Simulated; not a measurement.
# GdPd3B, PBE: a self-consistent calculation at fixed positions

Program: an electronic-structure code (development build), plane waves with its own PAW datasets. The cell is disordered. It was generated, and needn't be a real material.

## Input

Lengths are in Å, energies in eV and positions fractional. Keys for the starting density, mixing and convergence are left out.

```yaml
crystal:
  lattice:
    - [4.887027, 0.254002, -0.302185]
    - [-0.237002, 4.646968, -0.40015]
    - [-0.429189, -0.481482, 3.424851]
  atoms:
    - { symbol: Gd, position: [0.580946, 0.629067, 0.431256] }
    - { symbol: Pd, position: [0.04969, 0.494379, 0.973946] }
    - { symbol: Pd, position: [0.243296, 0.159819, 0.455014] }
    - { symbol: Pd, position: [0.766409, 0.094394, 0.071115] }
    - { symbol: B, position: [0.299645, 0.857848, 0.922344] }
kpoints:
  mp_grid: { grid: [4, 4, 5], shift: [0.0, 0.0, 0.0] }
magnetization:
  spin_polarized: false
scf:
  occupations: { method: fermi_dirac }
  lower_state_search: "off"
hamiltonian:
  pseudopotentials: { kind: paw }
  xc: pbe
basis:
  ecutwfc: 420
```

## Result

- Free energy: -30399.7925 eV per cell, -6079.9585 eV per atom (its zero depends on the PAW datasets)
- Energy extrapolated to zero smearing: -30399.3820 eV per cell
- Valence electrons: 75
- k-points at the start of the run: 42
- Spin: not polarised

Electrons near each atom are the smooth valence density's integral over a sphere (radii in Å: Gd 1.40, Pd 1.40, B 1.15). The spheres may overlap, only waves up to 11 Å⁻¹ are summed, and the values aren't ionic charges.

| Atom | Electrons |
|---|---|
| Gd 1 | 16.16 |
| Pd 2 | 17.63 |
| Pd 3 | 17.64 |
| Pd 4 | 17.49 |
| B 5 | 2.77 |

Long-wave Fourier components of the smooth valence density, as its integral over the cell times exp(-iG·r), in electrons:

| h k l | d, Å | Re | Im |
|---|---|---|---|
| 1 0 0 | 4.810 | 3.40 | 0.10 |
| 0 1 0 | 4.558 | -2.77 | -9.48 |
| 1 -1 0 | 3.370 | 2.52 | 12.1 |
| 0 0 1 | 3.339 | 2.65 | -11.0 |
| 1 1 0 | 3.250 | -10.4 | -6.31 |
| 1 0 -1 | 3.032 | 14.5 | 7.54 |
| 0 1 -1 | 3.027 | 1.35 | 1.58 |
| 1 1 -1 | 2.757 | 4.97 | 27.0 |
| 1 0 1 | 2.523 | 20.8 | 14.8 |
| 0 1 1 | 2.450 | -3.66 | -6.16 |
| 2 0 0 | 2.405 | -7.16 | -11.0 |
| 1 -1 1 | 2.403 | -25.7 | 7.14 |
| 1 -1 -1 | 2.342 | -30.4 | 17.6 |
| 0 2 0 | 2.279 | 7.78 | -22.8 |

This state isn't known to be the ground state.
